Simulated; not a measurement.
# AgMgAs, a composed functional: a self-consistent calculation at fixed positions

Program: an electronic-structure code (development build), plane waves with its own PAW datasets. The cell matches entry 1509198 of the Crystallography Open Database, at 1.031 times its volume per atom.

## Input

Lengths are in Å, energies in eV and positions fractional. Keys for the starting density, mixing and convergence are left out.

```yaml
crystal:
  lattice:
    - [0.0, 3.15175, 3.15175]
    - [3.15175, 0.0, 3.15175]
    - [3.15175, 3.15175, 0.0]
  atoms:
    - { symbol: Ag, position: [0.25, 0.25, 0.25] }
    - { symbol: Mg, position: [0.0, 0.0, 0.0] }
    - { symbol: As, position: [0.5, 0.5, 0.5] }
kpoints:
  mp_grid: { grid: [5, 5, 5], shift: [0.0, 0.0, 0.0] }
magnetization:
  spin_polarized: false
scf:
  occupations: { method: cold, width: 0.0355 }
  lower_state_search: "off"
hamiltonian:
  pseudopotentials: { kind: paw }
  xc: { exchange: rpbe, correlation: none }
basis:
  ecutwfc: 420
```

## Result

- Free energy: -14262.8584 eV per cell, -4754.2861 eV per atom (its zero depends on the PAW datasets)
- Energy extrapolated to zero smearing: -14262.8582 eV per cell
- Valence electrons: 44
- k-points at the start of the run: 10
- Spin: not polarised

Electrons near each atom are the smooth valence density's integral over a sphere (radii in Å: Ag 1.40, Mg 1.40, As 1.40). The spheres may overlap, only waves up to 11 Å⁻¹ are summed, and the values aren't ionic charges.

| Atom | Electrons |
|---|---|
| Ag 1 | 18.22 |
| Mg 2 | 8.88 |
| As 3 | 14.06 |

Long-wave Fourier components of the smooth valence density, as its integral over the cell times exp(-iG·r), in electrons:

| h k l | d, Å | Re | Im |
|---|---|---|---|
| 0 0 1 | 3.639 | -3.69 | -14.2 |
| 0 1 0 | 3.639 | -3.69 | -14.2 |
| 1 0 0 | 3.639 | -3.69 | -14.2 |
| 1 1 1 | 3.639 | -3.69 | 14.2 |
| 0 1 1 | 3.152 | 4.54 | 0.00 |
| 1 0 1 | 3.152 | 4.54 | 0.00 |
| 1 1 0 | 3.152 | 4.54 | 0.00 |
| 0 1 -1 | 2.229 | 23.5 | 0.00 |
| 1 0 -1 | 2.229 | 23.5 | 0.00 |
| 1 1 2 | 2.229 | 23.5 | 0.00 |
| 1 2 1 | 2.229 | 23.5 | 0.00 |
| 1 -1 0 | 2.229 | 23.5 | 0.00 |
| 2 1 1 | 2.229 | 23.5 | 0.00 |
| 0 2 1 | 1.901 | -1.16 | 7.68 |

This state isn't known to be the ground state.
